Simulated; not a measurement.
# V4Cl4O4, r2SCAN +U: a self-consistent calculation at fixed positions

Program: an electronic-structure code (development build), plane waves with its own PAW datasets. The cell matches entry 2106692 of the Crystallography Open Database, at 1.027 times its volume per atom.

## Input

Lengths are in Å, energies in eV and positions fractional. Keys for the starting density, mixing and convergence are left out.

```yaml
crystal:
  lattice:
    - [3.81337862, 0.0, 7.97984786]
    - [0.0, 3.32914007, 0.0]
    - [3.81337862, 0.0, -7.97984786]
  atoms:
    - { symbol: V, position: [0.0574, 0.5, 0.9426], spin: 2.0 }
    - { symbol: V, position: [0.5574, 0.5, 0.4426], spin: 2.0 }
    - { symbol: V, position: [0.1926, 0.0, 0.3074], spin: 2.0 }
    - { symbol: V, position: [0.6926, 0.0, 0.8074], spin: 2.0 }
    - { symbol: Cl, position: [0.16395, 0.0, 0.83605] }
    - { symbol: Cl, position: [0.66395, 0.0, 0.33605] }
    - { symbol: Cl, position: [0.08605, 0.5, 0.41395] }
    - { symbol: Cl, position: [0.58605, 0.5, 0.91395] }
    - { symbol: O, position: [0.4771, 0.0, 0.5229] }
    - { symbol: O, position: [0.9771, 0.0, 0.0229] }
    - { symbol: O, position: [0.2729, 0.5, 0.2271] }
    - { symbol: O, position: [0.7729, 0.5, 0.7271] }
kpoints:
  mp_grid: { grid: [3, 5, 3], shift: [0.0, 0.0, 0.0] }
magnetization:
  spin_polarized: true
scf:
  occupations: { method: gaussian, width: 0.0275 }
hamiltonian:
  pseudopotentials: { kind: paw }
  xc: r2scan
  hubbard:
    projectors: all-electron-ortho-atomic
    sites: [{ species: V, l: d, u_eff: 1.81 }]
total_charge: -1
basis:
  ecutwfc: 500
```

## Result

- Free energy: -18281.4324 eV per cell, -1523.4527 eV per atom (its zero depends on the PAW datasets)
- Energy extrapolated to zero smearing: -18281.4309 eV per cell
- Valence electrons: 105
- k-points at the start of the run: 12
- Spin: collinear
- Total spin moment of the cell: about 9.0 μB

Electrons near each atom are the smooth valence density's integral over a sphere (radii in Å: V 1.40, Cl 1.28, O 0.95). The spheres may overlap, only waves up to 11 Å⁻¹ are summed, and the values aren't ionic charges. The spin moments are the program's own, from other spheres that don't overlap.

| Atom | Electrons | Spin moment, μB |
|---|---|---|
| V 1 | 12.53 | 1.73 |
| V 2 | 12.53 | 1.73 |
| V 3 | 12.53 | 1.73 |
| V 4 | 12.53 | 1.73 |
| Cl 5 | 6.34 | 0.00 |
| Cl 6 | 6.34 | 0.00 |
| Cl 7 | 6.34 | 0.00 |
| Cl 8 | 6.34 | 0.00 |
| O 9 | 5.83 | -0.01 |
| O 10 | 5.83 | -0.01 |
| O 11 | 5.83 | -0.01 |
| O 12 | 5.83 | -0.01 |

Long-wave Fourier components of the smooth valence density, as its integral over the cell times exp(-iG·r), in electrons:

| h k l | d, Å | Re | Im |
|---|---|---|---|
| 1 0 -1 | 7.980 | 46.1 | 0.00 |
| 2 0 -2 | 3.990 | 11.7 | 0.00 |
| 2 0 0 | 3.441 | 0.00 | -33.0 |
| 0 0 2 | 3.441 | 0.00 | 33.0 |
| 1 1 -1 | 3.072 | 0.00 | 14.3 |
| 1 -1 -1 | 3.072 | 0.00 | 14.3 |
| 3 0 -1 | 2.757 | 0.00 | -11.6 |
| 1 0 -3 | 2.757 | 0.00 | -11.6 |
| 3 0 -3 | 2.660 | 5.42 | 0.00 |
| 2 1 -2 | 2.556 | 0.00 | 46.7 |
| 2 -1 -2 | 2.556 | 0.00 | 46.7 |
| 1 1 1 | 2.508 | -2.68 | 0.00 |
| 1 -1 1 | 2.508 | -2.68 | 0.00 |
| 2 1 0 | 2.393 | -10.6 | 0.00 |

This state isn't known to be the ground state.
